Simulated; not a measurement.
# Rb2NaF6, r2SCAN: a self-consistent calculation at fixed positions

Program: an electronic-structure code (development build), plane waves with its own PAW datasets. The cell is a crystal's, with a point defect. It was generated, and needn't be a real material.

## Input

Lengths are in Å, energies in eV and positions fractional. Keys for the starting density, mixing and convergence are left out.

```yaml
crystal:
  lattice:
    - [0.070572, 4.449705, 4.490646]
    - [4.569161, 0.036595, 4.524623]
    - [4.528939, 4.44346, 0.076816]
  atoms:
    - { symbol: Rb, position: [0.230421, 0.257909, 0.281894] }
    - { symbol: Rb, position: [0.821109, 0.679549, 0.756002] }
    - { symbol: Na, position: [0.479409, 0.511086, 0.502429] }
    - { symbol: F, position: [0.729906, 0.206713, 0.295482] }
    - { symbol: F, position: [0.25811, 0.743164, 0.231156] }
    - { symbol: F, position: [0.280403, 0.792378, 0.698805] }
    - { symbol: F, position: [0.764726, 0.233846, 0.793597] }
    - { symbol: F, position: [0.247142, 0.245518, 0.74648] }
    - { symbol: F, position: [0.746928, 0.781252, 0.212754] }
kpoints:
  mp_grid: { grid: [4, 4, 4], shift: [0.0, 0.5, 0.0] }
magnetization:
  spin_polarized: false
scf:
  occupations: { method: fermi_dirac }
  lower_state_search: "off"
hamiltonian:
  pseudopotentials: { kind: paw }
  xc: r2scan
basis:
  ecutwfc: 500
```

## Result

- Free energy: -12900.1768 eV per cell, -1433.3530 eV per atom (its zero depends on the PAW datasets)
- Energy extrapolated to zero smearing: -12899.8212 eV per cell
- Valence electrons: 69
- k-points at the start of the run: 32
- Spin: not polarised

Electrons near each atom are the smooth valence density's integral over a sphere (radii in Å: Rb 1.40, Na 1.40, F 0.96). The spheres may overlap, only waves up to 11 Å⁻¹ are summed, and the values aren't ionic charges.

| Atom | Electrons |
|---|---|
| Rb 1 | 7.44 |
| Rb 2 | 7.44 |
| Na 3 | 8.44 |
| F 4 | 6.49 |
| F 5 | 6.51 |
| F 6 | 6.52 |
| F 7 | 6.47 |
| F 8 | 6.52 |
| F 9 | 6.48 |

Long-wave Fourier components of the smooth valence density, as its integral over the cell times exp(-iG·r), in electrons:

| h k l | d, Å | Re | Im |
|---|---|---|---|
| 1 1 1 | 5.232 | -3.05 | -0.64 |
| 0 1 0 | 5.175 | -5.54 | -0.15 |
| 1 0 0 | 5.124 | -5.86 | -1.62 |
| 0 0 1 | 5.114 | -8.80 | 0.15 |
| 0 1 1 | 4.513 | 8.59 | -1.30 |
| 1 1 0 | 4.468 | 7.13 | 0.52 |
| 1 0 1 | 4.428 | 8.96 | 7.63 |
| 1 2 1 | 3.215 | 5.02 | 1.08 |
| 1 1 2 | 3.171 | 5.19 | 2.05 |
| 2 1 1 | 3.160 | 3.90 | -0.69 |
| 1 -1 0 | 3.150 | 2.75 | 1.80 |
| 1 0 -1 | 3.137 | 4.95 | 2.41 |
| 0 1 -1 | 3.130 | 3.06 | 2.85 |
| 1 2 2 | 2.740 | -6.32 | -0.08 |

This state isn't known to be the ground state.
